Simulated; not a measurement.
# K2PdCl4, PBE with spin-orbit coupling: a self-consistent calculation at fixed positions

Program: an electronic-structure code (development build), plane waves with its own PAW datasets. The cell matches entry 1010082 of the Crystallography Open Database, at 0.969 times its volume per atom.

## Input

Lengths are in Å, energies in eV and positions fractional. Keys for the starting density, mixing and convergence are left out.

```yaml
crystal:
  lattice:
    - [6.96648015, 0.0, 0.0]
    - [0.0, 6.96648015, 0.0]
    - [0.0, 0.0, 4.05718304]
  atoms:
    - { symbol: K, position: [0.0, 0.5, 0.5] }
    - { symbol: K, position: [0.5, 0.0, 0.5] }
    - { symbol: Pd, position: [0.0, 0.0, 0.0], spin: 1, spin_axis: [0.0, 0.0, 1.0] }
    - { symbol: Cl, position: [0.23, 0.23, 0.0] }
    - { symbol: Cl, position: [0.77, 0.23, 0.0] }
    - { symbol: Cl, position: [0.77, 0.77, 0.0] }
    - { symbol: Cl, position: [0.23, 0.77, 0.0] }
kpoints:
  mp_grid: { grid: [3, 3, 5], shift: [0.5, 0.5, 0.0] }
magnetization:
  noncollinear: true
  spin_orbit: true
scf:
  occupations: { method: fermi_dirac }
hamiltonian:
  pseudopotentials: { kind: paw_fr }
  xc: pbe
basis:
  ecutwfc: 420
```

## Result

- Free energy: -14378.1803 eV per cell, -2054.0258 eV per atom (its zero depends on the PAW datasets)
- Energy extrapolated to zero smearing: -14378.1802 eV per cell
- Valence electrons: 64
- k-points at the start of the run: 9
- Spin: spinor wavefunctions, with every site's spin moment under 0.01 μB

Electrons near each atom are the smooth valence density's integral over a sphere (radii in Å: K 1.40, Pd 1.40, Cl 1.28). The spheres may overlap, only waves up to 11 Å⁻¹ are summed, and the values aren't ionic charges.

| Atom | Electrons |
|---|---|
| K 1 | 7.83 |
| K 2 | 7.83 |
| Pd 3 | 17.55 |
| Cl 4 | 6.28 |
| Cl 5 | 6.28 |
| Cl 6 | 6.28 |
| Cl 7 | 6.28 |

Long-wave Fourier components of the smooth valence density, as its integral over the cell times exp(-iG·r), in electrons:

| h k l | d, Å | Re | Im |
|---|---|---|---|
| 0 1 0 | 6.966 | 19.5 | 0.00 |
| 1 0 0 | 6.966 | 19.5 | 0.00 |
| 1 1 0 | 4.926 | 1.51 | 0.00 |
| 1 -1 0 | 4.926 | 1.51 | 0.00 |
| 0 0 1 | 4.057 | 20.7 | 0.00 |
| 0 1 1 | 3.506 | 14.9 | 0.00 |
| 0 1 -1 | 3.506 | 14.9 | 0.00 |
| 1 0 1 | 3.506 | 14.9 | 0.00 |
| 1 0 -1 | 3.506 | 14.9 | 0.00 |
| 0 2 0 | 3.483 | 7.81 | 0.00 |
| 2 0 0 | 3.483 | 7.81 | 0.00 |
| 1 1 1 | 3.132 | 22.6 | 0.00 |
| 1 1 -1 | 3.132 | 22.6 | 0.00 |
| 1 -1 1 | 3.132 | 22.6 | 0.00 |

This state isn't known to be the ground state.
